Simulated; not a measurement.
# O4Cl2Si2Na4, revPBE: a self-consistent calculation at fixed positions

Program: an electronic-structure code (development build), plane waves with its own PAW datasets. The cell is a known structure type with other elements put in, at an estimated volume. It was generated, and needn't be a real material.

## Input

Lengths are in Å, energies in eV and positions fractional. Keys for the starting density, mixing and convergence are left out.

```yaml
crystal:
  lattice:
    - [9.743607, 0.0, 0.0]
    - [0.0, 5.198617, 0.0]
    - [0.0, 0.0, 3.800159]
  atoms:
    - { symbol: O, position: [0.1442, 0.753, 0.0] }
    - { symbol: O, position: [0.8558, 0.247, 0.0] }
    - { symbol: O, position: [0.6442, 0.747, 0.5] }
    - { symbol: O, position: [0.3558, 0.253, 0.5] }
    - { symbol: Cl, position: [0.0, 0.0, 0.0] }
    - { symbol: Cl, position: [0.5, 0.5, 0.5] }
    - { symbol: Si, position: [0.0, 0.5, 0.5] }
    - { symbol: Si, position: [0.5, 0.0, 0.0] }
    - { symbol: Na, position: [0.2648, 0.3996, 0.0] }
    - { symbol: Na, position: [0.7352, 0.6004, 0.0] }
    - { symbol: Na, position: [0.7648, 0.1004, 0.5] }
    - { symbol: Na, position: [0.2352, 0.8996, 0.5] }
kpoints:
  mp_grid: { grid: [2, 4, 5], shift: [0.5, 0.5, 0.0] }
magnetization:
  spin_polarized: false
scf:
  occupations: { method: cold, width: 0.077 }
  lower_state_search: "off"
hamiltonian:
  pseudopotentials: { kind: paw }
  xc: revpbe
basis:
  ecutwfc: 420
```

## Result

- Free energy: -11662.3286 eV per cell, -971.8607 eV per atom (its zero depends on the PAW datasets)
- Energy extrapolated to zero smearing: -11662.3258 eV per cell
- Valence electrons: 82
- k-points at the start of the run: 6
- Spin: not polarised

Electrons near each atom are the smooth valence density's integral over a sphere (radii in Å: O 0.95, Cl 1.28, Si 1.40, Na 1.40). The spheres may overlap, only waves up to 11 Å⁻¹ are summed, and the values aren't ionic charges.

| Atom | Electrons |
|---|---|
| O 1 | 5.58 |
| O 2 | 5.58 |
| O 3 | 5.58 |
| O 4 | 5.58 |
| Cl 5 | 6.37 |
| Cl 6 | 6.37 |
| Si 7 | 2.57 |
| Si 8 | 2.57 |
| Na 9 | 8.51 |
| Na 10 | 8.51 |
| Na 11 | 8.51 |
| Na 12 | 8.51 |

Long-wave Fourier components of the smooth valence density, as its integral over the cell times exp(-iG·r), in electrons:

| h k l | d, Å | Re | Im |
|---|---|---|---|
| 2 0 0 | 4.872 | -20.6 | 0.00 |
| 1 1 0 | 4.587 | 8.43 | 0.00 |
| 1 -1 0 | 4.587 | 8.43 | 0.00 |
| 2 1 0 | 3.555 | 22.0 | 0.00 |
| 2 -1 0 | 3.555 | -22.0 | 0.00 |
| 1 0 1 | 3.540 | 14.8 | 0.00 |
| 1 0 -1 | 3.540 | 14.8 | 0.00 |
| 0 1 1 | 3.068 | -12.4 | 0.00 |
| 0 1 -1 | 3.068 | -12.4 | 0.00 |
| 1 1 1 | 2.926 | -1.49 | 0.00 |
| 1 1 -1 | 2.926 | -1.49 | 0.00 |
| 1 -1 1 | 2.926 | 1.49 | 0.00 |
| 1 -1 -1 | 2.926 | 1.49 | 0.00 |
| 3 1 0 | 2.755 | -1.02 | 0.00 |

This state isn't known to be the ground state.
